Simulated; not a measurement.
# Ag2Pb2Se3, PBEsol: a self-consistent calculation at fixed positions

Program: an electronic-structure code (development build), plane waves with its own PAW datasets. The cell is a crystal's, with a point defect. It was generated, and needn't be a real material.

## Input

Lengths are in Å, energies in eV and positions fractional. Keys for the starting density, mixing and convergence are left out.

```yaml
crystal:
  lattice:
    - [2.545202, -5.958254, -3.678036]
    - [0.003788, 2.184194, -3.568518]
    - [5.990858, 4.082552, 0.054224]
  atoms:
    - { symbol: Ag, position: [0.990611, 0.972364, 0.967389] }
    - { symbol: Ag, position: [0.516732, 0.572974, 0.004163] }
    - { symbol: Pb, position: [0.2538, 0.259367, 0.533632] }
    - { symbol: Pb, position: [0.722802, 0.710326, 0.52363] }
    - { symbol: Se, position: [0.12982, 0.633745, 0.801809] }
    - { symbol: Se, position: [0.616696, 0.13783, 0.723576] }
    - { symbol: Se, position: [0.368858, 0.862948, 0.214904] }
kpoints:
  mp_grid: { grid: [3, 5, 3], shift: [0.0, 0.0, 0.0] }
magnetization:
  spin_polarized: false
scf:
  occupations: { method: fermi_dirac }
  lower_state_search: "off"
hamiltonian:
  pseudopotentials: { kind: paw }
  xc: pbesol
basis:
  ecutwfc: 420
```

## Result

- Free energy: -54826.6456 eV per cell, -7832.3779 eV per atom (its zero depends on the PAW datasets)
- Energy extrapolated to zero smearing: -54826.6245 eV per cell
- Valence electrons: 114
- k-points at the start of the run: 23
- Spin: not polarised

Electrons near each atom are the smooth valence density's integral over a sphere (radii in Å: Ag 1.40, Pb 1.40, Se 1.40). The spheres may overlap, only waves up to 11 Å⁻¹ are summed, and the values aren't ionic charges.

| Atom | Electrons |
|---|---|
| Ag 1 | 17.93 |
| Ag 2 | 17.89 |
| Pb 3 | 11.86 |
| Pb 4 | 11.96 |
| Se 5 | 14.98 |
| Se 6 | 15.06 |
| Se 7 | 14.88 |

Long-wave Fourier components of the smooth valence density, as its integral over the cell times exp(-iG·r), in electrons:

| h k l | d, Å | Re | Im |
|---|---|---|---|
| 1 0 0 | 7.328 | -13.3 | -9.22 |
| 0 0 1 | 6.828 | 16.2 | 21.5 |
| 1 0 -1 | 5.517 | 13.7 | -16.2 |
| 1 0 1 | 4.598 | -4.44 | 7.03 |
| 0 1 1 | 4.001 | 11.8 | 10.8 |
| 0 1 0 | 4.000 | 6.46 | 18.4 |
| 2 0 0 | 3.664 | 10.5 | -16.0 |
| 1 1 0 | 3.598 | 11.7 | 5.06 |
| 1 -1 -1 | 3.587 | 2.46 | 9.84 |
| 2 0 -1 | 3.503 | 8.43 | 0.96 |
| 1 1 1 | 3.441 | 6.50 | -2.79 |
| 1 -1 0 | 3.430 | 8.21 | 1.41 |
| 0 0 2 | 3.414 | 10.9 | -2.85 |
| 1 0 -2 | 3.333 | 3.61 | -7.99 |

This state isn't known to be the ground state.
